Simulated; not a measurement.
# HoAs2Co4, r2SCAN: a self-consistent calculation at fixed positions

Program: an electronic-structure code (development build), plane waves with its own PAW datasets. The cell is a known structure type with other elements put in, then strained and with its atoms displaced. It was generated, and needn't be a real material.

## Input

Lengths are in Å, energies in eV and positions fractional. Keys for the starting density, mixing and convergence are left out.

```yaml
crystal:
  lattice:
    - [1.971635, 3.506586, 0.027416]
    - [-2.021097, 3.535143, 0.044033]
    - [-0.01442, -2.270518, 7.454327]
  atoms:
    - { symbol: Ho, position: [0.008806, 0.973389, 0.980593] }
    - { symbol: As, position: [0.24347, 0.282227, 0.741945] }
    - { symbol: As, position: [0.784682, 0.76643, 0.275046] }
    - { symbol: Co, position: [0.134966, 0.130818, 0.443793] }
    - { symbol: Co, position: [0.889825, 0.890593, 0.564379] }
    - { symbol: Co, position: [0.44798, 0.411083, 0.306005] }
    - { symbol: Co, position: [0.544622, 0.587561, 0.691989] }
kpoints:
  mp_grid: { grid: [5, 5, 3], shift: [0.0, 0.0, 0.0] }
magnetization:
  spin_polarized: false
scf:
  occupations: { method: fermi_dirac, width: 0.019 }
  lower_state_search: standard
hamiltonian:
  pseudopotentials: { kind: paw }
  xc: r2scan
basis:
  ecutwfc: 500
```

## Result

- Free energy: -41583.7923 eV per cell, -5940.5418 eV per atom (its zero depends on the PAW datasets)
- Energy extrapolated to zero smearing: -41583.7684 eV per cell
- Valence electrons: 119
- k-points at the start of the run: 38
- Spin: not polarised

Electrons near each atom are the smooth valence density's integral over a sphere (radii in Å: Ho 1.40, As 1.40, Co 1.39). The spheres may overlap, only waves up to 11 Å⁻¹ are summed, and the values aren't ionic charges.

| Atom | Electrons |
|---|---|
| Ho 1 | 18.86 |
| As 2 | 14.60 |
| As 3 | 14.66 |
| Co 4 | 17.09 |
| Co 5 | 17.19 |
| Co 6 | 16.97 |
| Co 7 | 17.00 |

Long-wave Fourier components of the smooth valence density, as its integral over the cell times exp(-iG·r), in electrons:

| h k l | d, Å | Re | Im |
|---|---|---|---|
| 0 0 1 | 7.477 | -25.0 | 3.19 |
| 0 0 2 | 3.738 | -8.08 | 4.84 |
| 1 1 -1 | 3.467 | -1.35 | -1.84 |
| 0 1 0 | 3.461 | 10.1 | 1.21 |
| 1 0 0 | 3.413 | 11.0 | -3.18 |
| 1 1 0 | 3.378 | 12.3 | 7.14 |
| 0 1 -1 | 3.320 | 3.13 | 3.19 |
| 1 0 -1 | 3.296 | -1.76 | -0.97 |
| 0 1 1 | 2.989 | 4.19 | 1.86 |
| 1 1 -2 | 2.954 | 16.6 | -2.88 |
| 1 0 1 | 2.944 | 10.8 | 0.58 |
| 1 1 1 | 2.797 | 17.7 | 4.12 |
| 0 1 -2 | 2.734 | 26.0 | -1.27 |
| 1 0 -2 | 2.732 | 27.3 | -3.60 |

This state isn't known to be the ground state.
